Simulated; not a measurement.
# Se4Cm2, PBE: a self-consistent calculation at fixed positions

Program: an electronic-structure code (development build), plane waves with its own PAW datasets. The cell is strained, with displaced atoms. It was generated, and needn't be a real material.

## Input

Lengths are in Å, energies in eV and positions fractional. Keys for the starting density, mixing and convergence are left out.

```yaml
crystal:
  lattice:
    - [4.076834, -0.064365, -0.027354]
    - [-0.064365, 4.255732, -0.089365]
    - [-0.05589, -0.182592, 8.177791]
  atoms:
    - { symbol: Se, position: [0.021619, 0.021043, 0.969418] }
    - { symbol: Se, position: [0.483287, 0.436991, 0.03622] }
    - { symbol: Se, position: [0.488078, 0.022866, 0.616982] }
    - { symbol: Se, position: [0.019971, 0.497629, 0.363953] }
    - { symbol: Cm, position: [0.483014, 0.935315, 0.273782] }
    - { symbol: Cm, position: [0.991569, 0.520488, 0.727132] }
kpoints:
  mp_grid: { grid: [5, 4, 3], shift: [0.5, 0.0, 0.5] }
magnetization:
  spin_polarized: false
scf:
  occupations: { method: fermi_dirac }
  lower_state_search: "off"
hamiltonian:
  pseudopotentials: { kind: paw }
  xc: pbe
basis:
  ecutwfc: 420
```

## Result

- Free energy: -54263.6278 eV per cell, -9043.9380 eV per atom (its zero depends on the PAW datasets)
- Energy extrapolated to zero smearing: -54262.9961 eV per cell
- Valence electrons: 100
- k-points at the start of the run: 31
- Spin: not polarised

Electrons near each atom are the smooth valence density's integral over a sphere (radii in Å: Se 1.40, Cm 1.40). The spheres may overlap, only waves up to 11 Å⁻¹ are summed, and the values aren't ionic charges.

| Atom | Electrons |
|---|---|
| Se 1 | 14.99 |
| Se 2 | 15.00 |
| Se 3 | 15.06 |
| Se 4 | 15.07 |
| Cm 5 | 15.51 |
| Cm 6 | 15.45 |

Long-wave Fourier components of the smooth valence density, as its integral over the cell times exp(-iG·r), in electrons:

| h k l | d, Å | Re | Im |
|---|---|---|---|
| 0 0 1 | 8.171 | 3.60 | -1.78 |
| 0 1 0 | 4.251 | -0.15 | -2.05 |
| 0 0 2 | 4.086 | -0.94 | -0.74 |
| 1 0 0 | 4.075 | -0.07 | -6.30 |
| 0 1 -1 | 3.841 | -3.46 | -5.95 |
| 0 1 1 | 3.706 | 3.38 | -5.16 |
| 1 0 -1 | 3.668 | 3.54 | -11.4 |
| 1 0 1 | 3.626 | -1.14 | 9.18 |
| 0 1 -2 | 3.012 | 7.79 | -2.20 |
| 1 -1 0 | 2.989 | -18.8 | -2.89 |
| 1 0 -2 | 2.906 | -3.37 | -26.1 |
| 1 1 0 | 2.897 | -18.9 | 0.36 |
| 0 1 2 | 2.884 | 0.78 | -17.4 |
| 1 0 2 | 2.865 | -1.32 | 22.5 |

This state isn't known to be the ground state.
